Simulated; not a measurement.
# N4Al4, PBE: a self-consistent calculation at fixed positions

Program: an electronic-structure code (development build), plane waves with its own PAW datasets. The cell is a crystal's, with a point defect. It was generated, and needn't be a real material.

## Input

Lengths are in Å, energies in eV and positions fractional. Keys for the starting density, mixing and convergence are left out.

```yaml
crystal:
  lattice:
    - [-3.98913, -0.09448, 0.044363]
    - [-0.044363, 0.010567, 3.916208]
    - [2.111226, 4.009686, -1.969718]
  atoms:
    - { symbol: "N", position: [0.000274, 0.000579, 0.994625] }
    - { symbol: Al, position: [0.489819, 0.511923, 0.998458] }
    - { symbol: Al, position: [0.746453, 0.25082, 0.495433] }
    - { symbol: Al, position: [0.242222, 0.754792, 0.492216] }
    - { symbol: Al, position: [0.745397, 0.750655, 0.492481] }
    - { symbol: "N", position: [0.242838, 0.254618, 0.491052] }
    - { symbol: "N", position: [0.999741, 0.497511, 0.003438] }
    - { symbol: "N", position: [0.503586, 0.999231, 0.006799] }
kpoints:
  mp_grid: { grid: [5, 5, 5], shift: [0.0, 0.5, 0.5] }
magnetization:
  spin_polarized: false
scf:
  occupations: { method: fermi_dirac }
  lower_state_search: "off"
hamiltonian:
  pseudopotentials: { kind: paw }
  xc: pbe
basis:
  ecutwfc: 420
```

## Result

- Free energy: -3669.3225 eV per cell, -458.6653 eV per atom (its zero depends on the PAW datasets)
- Energy extrapolated to zero smearing: -3669.2640 eV per cell
- Valence electrons: 32
- k-points at the start of the run: 63
- Spin: not polarised

Electrons near each atom are the smooth valence density's integral over a sphere (radii in Å: N 1.02, Al 1.40). The spheres may overlap, only waves up to 11 Å⁻¹ are summed, and the values aren't ionic charges.

| Atom | Electrons |
|---|---|
| N 1 | 4.63 |
| Al 2 | 3.81 |
| Al 3 | 3.93 |
| Al 4 | 3.94 |
| Al 5 | 4.15 |
| N 6 | 5.10 |
| N 7 | 5.00 |
| N 8 | 5.01 |

Long-wave Fourier components of the smooth valence density, as its integral over the cell times exp(-iG·r), in electrons:

| h k l | d, Å | Re | Im |
|---|---|---|---|
| 0 0 1 | 3.964 | 5.33 | -0.56 |
| 1 0 -1 | 3.631 | 2.74 | 2.57 |
| 0 1 0 | 3.519 | 2.64 | -2.71 |
| 0 1 -1 | 3.502 | 2.94 | 2.72 |
| 1 0 0 | 3.494 | 2.91 | -2.68 |
| 1 1 -1 | 2.825 | -0.03 | -0.47 |
| 1 -1 0 | 2.762 | 0.02 | 0.40 |
| 1 1 -2 | 2.333 | -5.33 | -0.29 |
| 1 -1 -1 | 2.307 | -5.31 | -0.19 |
| 1 1 0 | 2.269 | -5.23 | -0.02 |
| 1 0 -2 | 2.252 | 2.28 | -2.75 |
| 1 -1 1 | 2.228 | -5.14 | 0.06 |
| 0 1 1 | 2.197 | 2.32 | 2.45 |
| 0 1 -2 | 2.184 | 2.04 | -2.47 |

This state isn't known to be the ground state.
